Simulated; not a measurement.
# Mn2Fe4O8, a composed functional: a self-consistent calculation at fixed positions

Program: an electronic-structure code (development build), plane waves with its own PAW datasets. The cell is strained, with displaced atoms. It was generated, and needn't be a real material.

## Input

Lengths are in Å, energies in eV and positions fractional. Keys for the starting density, mixing and convergence are left out.

```yaml
crystal:
  lattice:
    - [0.045625, 4.381988, 4.202021]
    - [4.253152, 0.050332, 4.197314]
    - [4.283654, 4.407783, 0.01983]
  atoms:
    - { symbol: Mn, position: [0.992525, 0.995535, 0.015926] }
    - { symbol: Mn, position: [0.280733, 0.232774, 0.254746] }
    - { symbol: Fe, position: [0.60612, 0.633423, 0.628355] }
    - { symbol: Fe, position: [0.120914, 0.633281, 0.622166] }
    - { symbol: Fe, position: [0.611217, 0.619126, 0.133315] }
    - { symbol: Fe, position: [0.62322, 0.123081, 0.622307] }
    - { symbol: O, position: [0.379346, 0.372689, 0.374575] }
    - { symbol: O, position: [0.3844, 0.869678, 0.846412] }
    - { symbol: O, position: [0.372216, 0.36845, 0.872489] }
    - { symbol: O, position: [0.898544, 0.332039, 0.891168] }
    - { symbol: O, position: [0.897503, 0.375746, 0.354957] }
    - { symbol: O, position: [0.885585, 0.885439, 0.87756] }
    - { symbol: O, position: [0.378827, 0.85885, 0.386951] }
    - { symbol: O, position: [0.865778, 0.884909, 0.359427] }
kpoints:
  mp_grid: { grid: [4, 4, 4], shift: [0.0, 0.5, 0.0] }
magnetization:
  spin_polarized: false
scf:
  occupations: { method: fermi_dirac }
  lower_state_search: "off"
hamiltonian:
  pseudopotentials: { kind: paw }
  xc: { exchange: { slater: 0.66, b88: 0.34 }, correlation: pbe }
basis:
  ecutwfc: 420
```

## Result

- Free energy: -29816.1408 eV per cell, -2129.7243 eV per atom (its zero depends on the PAW datasets)
- Energy extrapolated to zero smearing: -29815.7212 eV per cell
- Valence electrons: 142
- k-points at the start of the run: 32
- Spin: not polarised

Electrons near each atom are the smooth valence density's integral over a sphere (radii in Å: Mn 1.40, Fe 1.40, O 0.95). The spheres may overlap, only waves up to 11 Å⁻¹ are summed, and the values aren't ionic charges.

| Atom | Electrons |
|---|---|
| Mn 1 | 16.62 |
| Mn 2 | 15.55 |
| Fe 3 | 15.72 |
| Fe 4 | 15.51 |
| Fe 5 | 15.49 |
| Fe 6 | 15.54 |
| O 7 | 5.62 |
| O 8 | 5.57 |
| O 9 | 5.54 |
| O 10 | 5.64 |
| O 11 | 5.50 |
| O 12 | 5.56 |
| O 13 | 5.61 |
| O 14 | 5.65 |

Long-wave Fourier components of the smooth valence density, as the integral over the cell of the density times exp(-iG·r), in electrons:

| h k l | d, Å | Re | Im |
|---|---|---|---|
| 1 1 1 | 4.970 | -3.52 | -6.38 |
| 0 0 1 | 4.939 | -7.64 | 4.64 |
| 1 0 0 | 4.901 | -10.3 | 4.84 |
| 0 1 0 | 4.894 | -3.37 | 6.87 |
| 1 0 1 | 4.369 | 4.80 | 1.98 |
| 0 1 1 | 4.245 | -1.53 | -1.82 |
| 1 1 0 | 4.190 | 3.12 | 2.08 |
| 1 1 2 | 3.072 | 20.4 | -1.76 |
| 2 1 1 | 3.033 | 20.2 | -0.71 |
| 1 -1 0 | 3.018 | 20.4 | 2.43 |
| 0 1 -1 | 3.015 | 20.8 | -2.59 |
| 1 2 1 | 2.987 | 20.6 | 0.55 |
| 1 0 -1 | 2.977 | 20.4 | 1.76 |
| 2 1 2 | 2.635 | 23.8 | -23.7 |

This state isn't known to be the ground state. Spin polarisation was switched off, and a magnetic state may lie much lower.
